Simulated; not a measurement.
# Cd4P6Tl2, r2SCAN: a self-consistent calculation at fixed positions

Program: an electronic-structure code (development build), plane waves with its own PAW datasets. The cell is a known structure type with other elements put in, then strained and with its atoms displaced. It was generated, and needn't be a real material.

## Input

Lengths are in Å, energies in eV and positions fractional. Keys for the starting density, mixing and convergence are left out.

```yaml
crystal:
  lattice:
    - [4.030302, 4.324038, 0.036236]
    - [4.029956, -4.323731, 0.087009]
    - [1.2312, 0.041464, -7.443453]
  atoms:
    - { symbol: Cd, position: [0.138021, 0.839062, 0.989791] }
    - { symbol: Cd, position: [0.833372, 0.131678, 0.50424] }
    - { symbol: Cd, position: [0.644326, 0.35774, 0.92078] }
    - { symbol: Cd, position: [0.365516, 0.653163, 0.414069] }
    - { symbol: P, position: [0.147946, 0.090353, 0.691811] }
    - { symbol: P, position: [0.082167, 0.16428, 0.177617] }
    - { symbol: P, position: [0.043178, 0.458534, 0.993749] }
    - { symbol: P, position: [0.440075, 0.049072, 0.487992] }
    - { symbol: P, position: [0.409941, 0.351394, 0.206233] }
    - { symbol: P, position: [0.339699, 0.447588, 0.709694] }
    - { symbol: Tl, position: [0.623712, 0.890348, 0.92265] }
    - { symbol: Tl, position: [0.880389, 0.630332, 0.441123] }
kpoints:
  mp_grid: { grid: [3, 3, 3], shift: [0.0, 0.5, 0.0] }
magnetization:
  spin_polarized: false
scf:
  occupations: { method: gaussian, width: 0.0316 }
  lower_state_search: "off"
hamiltonian:
  pseudopotentials: { kind: paw }
  xc: r2scan
basis:
  ecutwfc: 500
```

## Result

- Free energy: -60541.6403 eV per cell, -5045.1367 eV per atom (its zero depends on the PAW datasets)
- Energy extrapolated to zero smearing: -60541.6381 eV per cell
- Valence electrons: 136
- k-points at the start of the run: 14
- Spin: not polarised

Electrons near each atom are the smooth valence density's integral over a sphere (radii in Å: Cd 1.40, P 1.39, Tl 1.40). The spheres may overlap, only waves up to 11 Å⁻¹ are summed, and the values aren't ionic charges.

| Atom | Electrons |
|---|---|
| Cd 1 | 19.02 |
| Cd 2 | 18.94 |
| Cd 3 | 18.95 |
| Cd 4 | 18.99 |
| P 5 | 4.65 |
| P 6 | 4.77 |
| P 7 | 4.77 |
| P 8 | 4.64 |
| P 9 | 4.61 |
| P 10 | 4.48 |
| Tl 11 | 11.31 |
| Tl 12 | 11.28 |

Long-wave Fourier components of the smooth valence density, as its integral over the cell times exp(-iG·r), in electrons:

| h k l | d, Å | Re | Im |
|---|---|---|---|
| 0 0 1 | 7.461 | 0.24 | 2.25 |
| 0 1 0 | 5.866 | 0.31 | 5.58 |
| 1 0 0 | 5.856 | -1.75 | 4.76 |
| 1 0 1 | 4.892 | -14.7 | -7.90 |
| 0 1 1 | 4.857 | 13.1 | 7.47 |
| 0 1 -1 | 4.400 | -6.71 | -4.92 |
| 1 0 -1 | 4.366 | 7.49 | -0.80 |
| 1 -1 0 | 4.324 | -12.6 | 0.81 |
| 1 1 0 | 3.986 | 40.1 | 4.79 |
| 1 -1 1 | 3.760 | 6.88 | -37.2 |
| 1 1 1 | 3.755 | -0.23 | 1.03 |
| 0 0 2 | 3.731 | 54.0 | 34.4 |
| 1 -1 -1 | 3.723 | -8.42 | -35.7 |
| 1 0 2 | 3.327 | -0.54 | -4.02 |

This state isn't known to be the ground state.
